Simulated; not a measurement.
# Sb2Eu2Mn2F2, r2SCAN: a self-consistent calculation at fixed positions

Program: an electronic-structure code (development build), plane waves with its own PAW datasets. The cell is strained, with displaced atoms. It was generated, and needn't be a real material.

## Input

Lengths are in Å, energies in eV and positions fractional. Keys for the starting density, mixing and convergence are left out.

```yaml
crystal:
  lattice:
    - [4.20183, 0.06426, -0.018714]
    - [0.06426, 4.343906, -0.013095]
    - [-0.04095, -0.028654, 9.256894]
  atoms:
    - { symbol: Sb, position: [0.003768, 0.502605, 0.311875] }
    - { symbol: Sb, position: [0.490935, 0.995763, 0.680611] }
    - { symbol: Eu, position: [0.495511, 0.978917, 0.147117] }
    - { symbol: Eu, position: [0.012018, 0.479817, 0.857793] }
    - { symbol: Mn, position: [0.002104, 0.981, 0.505274] }
    - { symbol: Mn, position: [0.5278, 0.49703, 0.495887] }
    - { symbol: F, position: [0.501566, 0.499432, 0.995097] }
    - { symbol: F, position: [0.994091, 0.978194, 0.003633] }
kpoints:
  mp_grid: { grid: [4, 4, 2], shift: [0.0, 0.5, 0.5] }
magnetization:
  spin_polarized: false
scf:
  occupations: { method: fermi_dirac }
  lower_state_search: standard
hamiltonian:
  pseudopotentials: { kind: paw }
  xc: r2scan
basis:
  ecutwfc: 500
```

## Result

- Free energy: -39976.5780 eV per cell, -4997.0722 eV per atom (its zero depends on the PAW datasets)
- Energy extrapolated to zero smearing: -39976.3185 eV per cell
- Valence electrons: 108
- k-points at the start of the run: 16
- Spin: not polarised

Electrons near each atom are the smooth valence density's integral over a sphere (radii in Å: Sb 1.40, Eu 1.40, Mn 1.40, F 0.96). The spheres may overlap, only waves up to 11 Å⁻¹ are summed, and the values aren't ionic charges.

| Atom | Electrons |
|---|---|
| Sb 1 | 13.26 |
| Sb 2 | 13.27 |
| Eu 3 | 14.65 |
| Eu 4 | 14.65 |
| Mn 5 | 14.24 |
| Mn 6 | 14.22 |
| F 7 | 6.74 |
| F 8 | 6.74 |

Long-wave Fourier components of the smooth valence density, as its integral over the cell times exp(-iG·r), in electrons:

| h k l | d, Å | Re | Im |
|---|---|---|---|
| 0 0 1 | 9.257 | -7.12 | -0.41 |
| 0 0 2 | 4.628 | 15.7 | -0.65 |
| 0 1 0 | 4.342 | -0.16 | 2.65 |
| 1 0 0 | 4.200 | 0.17 | 0.10 |
| 0 1 -1 | 3.940 | -3.01 | -2.39 |
| 0 1 1 | 3.922 | 1.55 | 1.24 |
| 1 0 -1 | 3.838 | -0.25 | -1.12 |
| 1 0 1 | 3.812 | 1.34 | -2.90 |
| 0 1 -2 | 3.176 | -2.83 | 36.4 |
| 0 1 2 | 3.158 | 2.66 | -33.3 |
| 1 0 -2 | 3.124 | 0.02 | -28.1 |
| 1 0 2 | 3.097 | 0.23 | 33.3 |
| 0 0 3 | 3.086 | -10.9 | 2.44 |
| 1 1 0 | 3.065 | -5.77 | -2.07 |

This state isn't known to be the ground state.
